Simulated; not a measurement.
# Ag2Sb2Ba2, r2SCAN: a self-consistent calculation at fixed positions

Program: an electronic-structure code (development build), plane waves with its own PAW datasets. The cell is strained, with displaced atoms. It was generated, and needn't be a real material.

## Input

Lengths are in Å, energies in eV and positions fractional. Keys for the starting density, mixing and convergence are left out.

```yaml
crystal:
  lattice:
    - [2.474633, 4.257669, -0.027822]
    - [-2.452695, 4.245004, -0.001423]
    - [-0.050085, -0.032034, 9.382356]
  atoms:
    - { symbol: Ag, position: [0.97839, 0.028298, 0.999089] }
    - { symbol: Ag, position: [0.995647, 0.025205, 0.51147] }
    - { symbol: Sb, position: [0.335021, 0.364628, 0.762324] }
    - { symbol: Sb, position: [0.717888, 0.620856, 0.24786] }
    - { symbol: Ba, position: [0.387006, 0.293225, 0.227175] }
    - { symbol: Ba, position: [0.654532, 0.719037, 0.774883] }
kpoints:
  mp_grid: { grid: [4, 4, 2], shift: [0.0, 0.0, 0.0] }
magnetization:
  spin_polarized: false
scf:
  occupations: { method: methfessel_paxton, width: 0.018 }
  lower_state_search: "off"
hamiltonian:
  pseudopotentials: { kind: paw }
  xc: r2scan
basis:
  ecutwfc: 500
```

## Result

- Free energy: -40132.5676 eV per cell, -6688.7613 eV per atom (its zero depends on the PAW datasets)
- Energy extrapolated to zero smearing: -40132.5675 eV per cell
- Valence electrons: 88
- k-points at the start of the run: 20
- Spin: not polarised

Electrons near each atom are the smooth valence density's integral over a sphere (radii in Å: Ag 1.40, Sb 1.40, Ba 1.40). The spheres may overlap, only waves up to 11 Å⁻¹ are summed, and the values aren't ionic charges.

| Atom | Electrons |
|---|---|
| Ag 1 | 17.91 |
| Ag 2 | 17.83 |
| Sb 3 | 13.30 |
| Sb 4 | 13.30 |
| Ba 5 | 7.58 |
| Ba 6 | 7.59 |

Long-wave Fourier components of the smooth valence density, as the integral over the cell of the density times exp(-iG·r), in electrons:

| h k l | d, Å | Re | Im |
|---|---|---|---|
| 0 0 1 | 9.382 | 3.95 | 1.35 |
| 0 0 2 | 4.691 | -3.86 | -0.44 |
| 1 0 0 | 4.272 | 15.3 | 4.81 |
| 0 1 0 | 4.254 | 12.1 | -5.75 |
| 1 1 0 | 4.251 | 14.9 | -0.44 |
| 1 0 -1 | 3.907 | -14.0 | 2.40 |
| 0 1 1 | 3.882 | 5.06 | 1.49 |
| 1 1 -1 | 3.882 | 10.1 | -0.07 |
| 1 0 1 | 3.870 | 10.9 | 0.02 |
| 0 1 -1 | 3.866 | -7.07 | -2.96 |
| 1 1 1 | 3.862 | -12.2 | 4.18 |
| 1 0 -2 | 3.179 | 37.6 | 2.60 |
| 1 1 -2 | 3.161 | 37.8 | -1.39 |
| 0 1 2 | 3.160 | 38.9 | -6.32 |

This state isn't known to be the ground state.
